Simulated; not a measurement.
# Lu2Co4, a composed functional: a self-consistent calculation at fixed positions

Program: an electronic-structure code (development build), plane waves with its own PAW datasets. The cell is a known structure type with other elements put in, at an estimated volume. It was generated, and needn't be a real material.

## Input

Lengths are in Å, energies in eV and positions fractional. Keys for the starting density, mixing and convergence are left out.

```yaml
crystal:
  lattice:
    - [0.0, 3.464794, 3.464794]
    - [3.464794, 0.0, 3.464794]
    - [3.464794, 3.464794, 0.0]
  atoms:
    - { symbol: Lu, position: [0.0, 0.0, 0.0] }
    - { symbol: Lu, position: [0.25, 0.25, 0.25] }
    - { symbol: Co, position: [0.625, 0.625, 0.625] }
    - { symbol: Co, position: [0.125, 0.625, 0.625] }
    - { symbol: Co, position: [0.625, 0.625, 0.125] }
    - { symbol: Co, position: [0.625, 0.125, 0.625] }
kpoints:
  mp_grid: { grid: [3, 3, 3], shift: [0, 0, 0] }
magnetization:
  spin_polarized: false
scf:
  occupations: { method: fermi_dirac }
hamiltonian:
  pseudopotentials: { kind: paw }
  xc:
    exchange: pbe
    correlation: pbe
    exx: { coeff: 0.384, omega: 0.328 }
basis:
  ecutwfc: 420
```

## Result

The hybrid ran on the mesh above. Its free energy and density were then corrected to a 5×5×5 mesh, by adding the change that a PBE run showed between the two meshes.

- Free energy: -49952.8934 eV per cell, -8325.4822 eV per atom (its zero depends on the PAW datasets)
- Valence electrons: 118
- k-points at the start of the run: 4
- Spin: not polarised

Electrons near each atom are the smooth valence density's integral over a sphere (radii in Å: Lu 1.40, Co 1.39). The spheres may overlap, only waves up to 11 Å⁻¹ are summed, and the values aren't ionic charges.

| Atom | Electrons |
|---|---|
| Lu 1 | 22.99 |
| Lu 2 | 22.99 |
| Co 3 | 17.16 |
| Co 4 | 17.16 |
| Co 5 | 17.16 |
| Co 6 | 17.16 |

Long-wave Fourier components of the smooth valence density, as its integral over the cell times exp(-iG·r), in electrons:

| h k l | d, Å | Re | Im |
|---|---|---|---|
| 0 0 1 | 4.001 | -0.45 | 0.45 |
| 0 1 0 | 4.001 | -0.45 | 0.45 |
| 1 0 0 | 4.001 | -0.45 | 0.45 |
| 1 1 1 | 4.001 | -0.45 | -0.45 |
| 0 1 -1 | 2.450 | 29.9 | 0.00 |
| 1 0 -1 | 2.450 | 29.9 | 0.00 |
| 1 1 2 | 2.450 | 29.9 | 0.00 |
| 1 2 1 | 2.450 | 29.9 | 0.00 |
| 1 -1 0 | 2.450 | 29.9 | 0.00 |
| 2 1 1 | 2.450 | 29.9 | 0.00 |
| 0 1 2 | 2.089 | 27.2 | 27.2 |
| 0 2 1 | 2.089 | 27.2 | 27.2 |
| 1 0 2 | 2.089 | 27.2 | 27.2 |
| 1 1 -1 | 2.089 | 27.2 | -27.2 |

This state isn't known to be the ground state.
